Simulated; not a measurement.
# Au2Se4Sn, PBE: a self-consistent calculation at fixed positions

Program: an electronic-structure code (development build), plane waves with its own PAW datasets. The cell is a known structure type with other elements put in, then strained and with its atoms displaced. It was generated, and needn't be a real material.

## Input

Lengths are in Å, energies in eV and positions fractional. Keys for the starting density, mixing and convergence are left out.

```yaml
crystal:
  lattice:
    - [-0.004648, 5.590901, 0.017763]
    - [5.598254, -0.004648, 0.00145]
    - [2.795353, 2.775358, -5.600038]
  atoms:
    - { symbol: Au, position: [0.486297, 0.502332, 0.996529] }
    - { symbol: Au, position: [0.28142, 0.774688, 0.491599] }
    - { symbol: Se, position: [0.846162, 0.34156, 0.777884] }
    - { symbol: Se, position: [0.6839, 0.66155, 0.221931] }
    - { symbol: Se, position: [0.351278, 0.952104, 0.752112] }
    - { symbol: Se, position: [0.057312, 0.102427, 0.212287] }
    - { symbol: Sn, position: [0.754245, 0.264678, 0.507493] }
kpoints:
  mp_grid: { grid: [4, 4, 3], shift: [0.0, 0.5, 0.5] }
magnetization:
  spin_polarized: false
scf:
  occupations: { method: fermi_dirac }
  lower_state_search: "off"
hamiltonian:
  pseudopotentials: { kind: paw }
  xc: pbe
basis:
  ecutwfc: 420
```

## Result

- Free energy: -54198.2079 eV per cell, -7742.6011 eV per atom (its zero depends on the PAW datasets)
- Energy extrapolated to zero smearing: -54198.1188 eV per cell
- Valence electrons: 116
- k-points at the start of the run: 24
- Spin: not polarised

Electrons near each atom are the smooth valence density's integral over a sphere (radii in Å: Au 1.40, Se 1.40, Sn 1.40). The spheres may overlap, only waves up to 11 Å⁻¹ are summed, and the values aren't ionic charges.

| Atom | Electrons |
|---|---|
| Au 1 | 17.82 |
| Au 2 | 17.77 |
| Se 3 | 15.20 |
| Se 4 | 15.04 |
| Se 5 | 15.12 |
| Se 6 | 14.88 |
| Sn 7 | 12.65 |

Long-wave Fourier components of the smooth valence density, as its integral over the cell times exp(-iG·r), in electrons:

| h k l | d, Å | Re | Im |
|---|---|---|---|
| 0 0 1 | 5.610 | -3.12 | 0.46 |
| 1 0 0 | 5.017 | -11.6 | 2.19 |
| 0 1 0 | 5.010 | -4.95 | 0.77 |
| 0 1 1 | 5.008 | -4.93 | -4.51 |
| 1 0 1 | 4.991 | -3.34 | -1.71 |
| 1 -1 0 | 3.959 | -8.07 | -3.94 |
| 1 1 1 | 3.953 | -5.18 | 1.65 |
| 1 -1 -1 | 3.241 | 27.9 | 43.3 |
| 1 1 0 | 3.239 | 32.9 | -44.6 |
| 1 -1 1 | 3.228 | 43.7 | -39.7 |
| 1 1 2 | 3.224 | 29.3 | 35.3 |
| 1 0 -1 | 3.118 | -12.3 | 11.0 |
| 0 1 -1 | 3.110 | -22.7 | -6.33 |
| 0 1 2 | 3.109 | -17.0 | 2.32 |

This state isn't known to be the ground state.
